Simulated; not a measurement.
# Al2Si2Na2, r2SCAN: a self-consistent calculation at fixed positions

Program: an electronic-structure code (development build), plane waves with its own PAW datasets. The cell is strained, with displaced atoms. It was generated, and needn't be a real material.

## Input

Lengths are in Å, energies in eV and positions fractional. Keys for the starting density, mixing and convergence are left out.

```yaml
crystal:
  lattice:
    - [4.328994, 0.059787, -0.080331]
    - [0.059787, 4.275776, 0.09203]
    - [-0.143352, 0.16423, 7.584832]
  atoms:
    - { symbol: Al, position: [0.734921, 0.267451, 0.001404] }
    - { symbol: Al, position: [0.212552, 0.73319, 0.007326] }
    - { symbol: Si, position: [0.241193, 0.236205, 0.222426] }
    - { symbol: Si, position: [0.783494, 0.742415, 0.79853] }
    - { symbol: Na, position: [0.240493, 0.261373, 0.620812] }
    - { symbol: Na, position: [0.749216, 0.768958, 0.392377] }
kpoints:
  mp_grid: { grid: [4, 4, 3], shift: [0.0, 0.0, 0.0] }
magnetization:
  spin_polarized: false
scf:
  occupations: { method: fermi_dirac }
  lower_state_search: "off"
hamiltonian:
  pseudopotentials: { kind: paw }
  xc: r2scan
basis:
  ecutwfc: 500
```

## Result

- Free energy: -5336.3054 eV per cell, -889.3842 eV per atom (its zero depends on the PAW datasets)
- Energy extrapolated to zero smearing: -5336.2929 eV per cell
- Valence electrons: 32
- k-points at the start of the run: 26
- Spin: not polarised

Electrons near each atom are the smooth valence density's integral over a sphere (radii in Å: Al 1.40, Si 1.40, Na 1.40). The spheres may overlap, only waves up to 11 Å⁻¹ are summed, and the values aren't ionic charges.

| Atom | Electrons |
|---|---|
| Al 1 | 1.95 |
| Al 2 | 2.00 |
| Si 3 | 3.17 |
| Si 4 | 3.27 |
| Na 5 | 8.21 |
| Na 6 | 8.21 |

Long-wave Fourier components of the smooth valence density, as the integral over the cell of the density times exp(-iG·r), in electrons:

| h k l | d, Å | Re | Im |
|---|---|---|---|
| 0 0 1 | 7.575 | -6.36 | 0.29 |
| 1 0 0 | 4.325 | 1.22 | 0.01 |
| 0 1 0 | 4.271 | 0.16 | 0.00 |
| 1 0 -1 | 3.820 | -5.70 | -0.74 |
| 0 1 1 | 3.793 | 5.23 | -1.26 |
| 0 0 2 | 3.788 | 0.61 | 0.17 |
| 1 0 1 | 3.696 | 5.91 | 0.44 |
| 0 1 -1 | 3.653 | -6.45 | 0.99 |
| 1 1 0 | 3.084 | -14.8 | 1.06 |
| 1 -1 0 | 2.996 | 14.4 | 1.19 |
| 1 0 -2 | 2.905 | 13.7 | 1.52 |
| 0 1 2 | 2.898 | -13.7 | 2.34 |
| 1 1 1 | 2.861 | 10.2 | -0.91 |
| 1 1 -1 | 2.852 | 9.93 | -0.06 |

This state isn't known to be the ground state.
